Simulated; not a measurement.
# In7Ni2La2, PBE: a self-consistent calculation at fixed positions

Program: an electronic-structure code (development build), plane waves with its own PAW datasets. The cell is a crystal's, with a point defect. It was generated, and needn't be a real material.

## Input

Lengths are in Å, energies in eV and positions fractional. Keys for the starting density, mixing and convergence are left out.

```yaml
crystal:
  lattice:
    - [4.395231, -0.057437, -0.242197]
    - [2.30587, -8.375955, 0.116657]
    - [0.390206, 0.203236, -7.159363]
  atoms:
    - { symbol: In, position: [0.471852, 0.010046, 0.998378] }
    - { symbol: In, position: [0.462689, 0.014676, 0.519912] }
    - { symbol: Ni, position: [0.681097, 0.505725, 0.760677] }
    - { symbol: Ni, position: [0.254776, 0.578986, 0.276998] }
    - { symbol: In, position: [0.675497, 0.611339, 0.461845] }
    - { symbol: In, position: [0.676712, 0.654394, 0.044983] }
    - { symbol: In, position: [0.332355, 0.419409, 0.52032] }
    - { symbol: La, position: [0.125312, 0.728869, 0.782393] }
    - { symbol: La, position: [0.848913, 0.264664, 0.274461] }
    - { symbol: In, position: [0.957207, 0.174541, 0.745909] }
    - { symbol: In, position: [0.081948, 0.842228, 0.282643] }
kpoints:
  mp_grid: { grid: [4, 2, 3], shift: [0.0, 0.5, 0.5] }
magnetization:
  spin_polarized: false
scf:
  occupations: { method: methfessel_paxton, width: 0.1831 }
  lower_state_search: "off"
hamiltonian:
  pseudopotentials: { kind: paw }
  xc: pbe
basis:
  ecutwfc: 420
```

## Result

- Free energy: -63362.7698 eV per cell, -5760.2518 eV per atom (its zero depends on the PAW datasets)
- Energy extrapolated to zero smearing: -63362.7700 eV per cell
- Valence electrons: 149
- k-points at the start of the run: 12
- Spin: not polarised

Electrons near each atom are the smooth valence density's integral over a sphere (radii in Å: In 1.40, Ni 1.38, La 1.40). The spheres may overlap, only waves up to 11 Å⁻¹ are summed, and the values aren't ionic charges.

| Atom | Electrons |
|---|---|
| In 1 | 11.44 |
| In 2 | 11.51 |
| Ni 3 | 17.84 |
| Ni 4 | 18.15 |
| In 5 | 11.90 |
| In 6 | 11.77 |
| In 7 | 11.95 |
| La 8 | 8.39 |
| La 9 | 8.28 |
| In 10 | 11.47 |
| In 11 | 11.69 |

Long-wave Fourier components of the smooth valence density, as its integral over the cell times exp(-iG·r), in electrons:

| h k l | d, Å | Re | Im |
|---|---|---|---|
| 0 1 0 | 8.334 | -25.2 | 18.1 |
| 0 0 1 | 7.118 | -15.5 | -2.55 |
| 0 1 -1 | 5.578 | -3.61 | 6.70 |
| 0 1 1 | 5.261 | 26.6 | 7.55 |
| 1 1 0 | 4.263 | 11.6 | -13.2 |
| 1 0 0 | 4.199 | -13.6 | 1.87 |
| 0 2 0 | 4.167 | 24.5 | -26.8 |
| 1 0 1 | 3.825 | -18.9 | 7.15 |
| 1 1 1 | 3.816 | 19.0 | -13.9 |
| 0 2 -1 | 3.692 | -10.0 | -13.7 |
| 0 0 2 | 3.559 | -14.2 | 8.86 |
| 1 1 -1 | 3.517 | -28.9 | -6.06 |
| 0 2 1 | 3.507 | -7.58 | 1.26 |
| 1 2 0 | 3.489 | -25.2 | 3.03 |

This state isn't known to be the ground state.
